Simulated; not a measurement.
# Sc2Si2Sm2, PBE: a self-consistent calculation at fixed positions

Program: an electronic-structure code (development build), plane waves with its own PAW datasets. The cell is disordered. It was generated, and needn't be a real material.

## Input

Lengths are in Å, energies in eV and positions fractional. Keys for the starting density, mixing and convergence are left out.

```yaml
crystal:
  lattice:
    - [5.909691, 0.002924, -0.081569]
    - [0.412834, 4.852293, 0.425987]
    - [-0.473862, 0.547306, 5.601696]
  atoms:
    - { symbol: Sc, position: [0.137212, 0.520043, 0.026765] }
    - { symbol: Sc, position: [0.01532, 0.984883, 0.355356] }
    - { symbol: Si, position: [0.454067, 0.873864, 0.549236] }
    - { symbol: Si, position: [0.239199, 0.450191, 0.581377] }
    - { symbol: Sm, position: [0.769993, 0.156822, 0.804744] }
    - { symbol: Sm, position: [0.650685, 0.563163, 0.221512] }
kpoints:
  mp_grid: { grid: [3, 4, 3], shift: [0.5, 0.0, 0.0] }
magnetization:
  spin_polarized: false
scf:
  occupations: { method: fermi_dirac }
  lower_state_search: "off"
hamiltonian:
  pseudopotentials: { kind: paw }
  xc: pbe
basis:
  ecutwfc: 420
```

## Result

- Free energy: -22022.7343 eV per cell, -3670.4557 eV per atom (its zero depends on the PAW datasets)
- Energy extrapolated to zero smearing: -22021.9373 eV per cell
- Valence electrons: 62
- k-points at the start of the run: 19
- Spin: not polarised

Electrons near each atom are the smooth valence density's integral over a sphere (radii in Å: Sc 1.40, Si 1.40, Sm 1.40). The spheres may overlap, only waves up to 11 Å⁻¹ are summed, and the values aren't ionic charges.

| Atom | Electrons |
|---|---|
| Sc 1 | 9.51 |
| Sc 2 | 9.56 |
| Si 3 | 3.18 |
| Si 4 | 3.17 |
| Sm 5 | 13.77 |
| Sm 6 | 13.78 |

Long-wave Fourier components of the smooth valence density, as its integral over the cell times exp(-iG·r), in electrons:

| h k l | d, Å | Re | Im |
|---|---|---|---|
| 1 0 0 | 5.851 | 6.59 | 12.2 |
| 0 0 1 | 5.524 | 4.93 | -7.00 |
| 0 1 0 | 4.787 | -5.02 | -2.52 |
| 1 0 -1 | 4.268 | 3.39 | 2.38 |
| 0 1 1 | 4.003 | 1.61 | 7.56 |
| 1 1 0 | 3.907 | 13.7 | 0.72 |
| 1 0 1 | 3.805 | -0.55 | 2.04 |
| 1 -1 0 | 3.531 | 1.57 | 7.05 |
| 0 1 -1 | 3.326 | -22.0 | -11.2 |
| 1 1 1 | 3.309 | -15.9 | 5.98 |
| 1 -1 -1 | 3.299 | 2.62 | 23.8 |
| 1 1 -1 | 3.083 | 8.03 | 4.52 |
| 2 0 0 | 2.925 | -5.92 | -12.7 |
| 0 0 2 | 2.762 | -8.56 | 4.83 |

This state isn't known to be the ground state.
